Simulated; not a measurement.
# Se2Ge2Ta2, PBE: a self-consistent calculation at fixed positions

Program: an electronic-structure code (development build), plane waves with its own PAW datasets. The cell is a known structure type with other elements put in, then strained and with its atoms displaced. It was generated, and needn't be a real material.

## Input

Lengths are in Å, energies in eV and positions fractional. Keys for the starting density, mixing and convergence are left out.

```yaml
crystal:
  lattice:
    - [3.575364, -0.07238, 0.004743]
    - [-0.07238, 3.65331, -0.066549]
    - [0.010541, -0.147886, 8.178817]
  atoms:
    - { symbol: Se, position: [0.042406, 0.553658, 0.635507] }
    - { symbol: Se, position: [0.50209, 0.016692, 0.381309] }
    - { symbol: Ge, position: [0.012256, 0.08338, 0.009343] }
    - { symbol: Ge, position: [0.526501, 0.511516, 0.006863] }
    - { symbol: Ta, position: [0.997182, 0.569619, 0.245061] }
    - { symbol: Ta, position: [0.453546, 0.050264, 0.734295] }
kpoints:
  mp_grid: { grid: [5, 5, 3], shift: [0.0, 0.0, 0.0] }
magnetization:
  spin_polarized: false
scf:
  occupations: { method: fermi_dirac }
  lower_state_search: "off"
hamiltonian:
  pseudopotentials: { kind: paw }
  xc: pbe
basis:
  ecutwfc: 420
```

## Result

- Free energy: -39393.2849 eV per cell, -6565.5475 eV per atom (its zero depends on the PAW datasets)
- Energy extrapolated to zero smearing: -39393.2270 eV per cell
- Valence electrons: 86
- k-points at the start of the run: 38
- Spin: not polarised

Electrons near each atom are the smooth valence density's integral over a sphere (radii in Å: Se 1.40, Ge 1.40, Ta 1.40). The spheres may overlap, only waves up to 11 Å⁻¹ are summed, and the values aren't ionic charges.

| Atom | Electrons |
|---|---|
| Se 1 | 15.32 |
| Se 2 | 15.18 |
| Ge 3 | 13.44 |
| Ge 4 | 13.43 |
| Ta 5 | 11.25 |
| Ta 6 | 11.20 |

Long-wave Fourier components of the smooth valence density, as its integral over the cell times exp(-iG·r), in electrons:

| h k l | d, Å | Re | Im |
|---|---|---|---|
| 0 0 1 | 8.175 | 4.56 | -0.28 |
| 0 0 2 | 4.087 | 4.40 | -4.48 |
| 0 1 0 | 3.649 | -0.46 | -0.90 |
| 1 0 0 | 3.573 | 0.06 | -4.25 |
| 0 1 -1 | 3.378 | -5.02 | -3.26 |
| 0 1 1 | 3.288 | -2.10 | -8.27 |
| 1 0 1 | 3.276 | 6.85 | 4.87 |
| 1 0 -1 | 3.272 | -2.51 | 1.11 |
| 0 1 -2 | 2.772 | -3.14 | -24.3 |
| 0 0 3 | 2.725 | 33.7 | -4.96 |
| 1 0 2 | 2.692 | -5.38 | -16.7 |
| 1 0 -2 | 2.688 | 0.71 | 22.1 |
| 0 1 2 | 2.675 | 4.33 | 13.6 |
| 1 -1 0 | 2.606 | -12.1 | -4.18 |

This state isn't known to be the ground state.
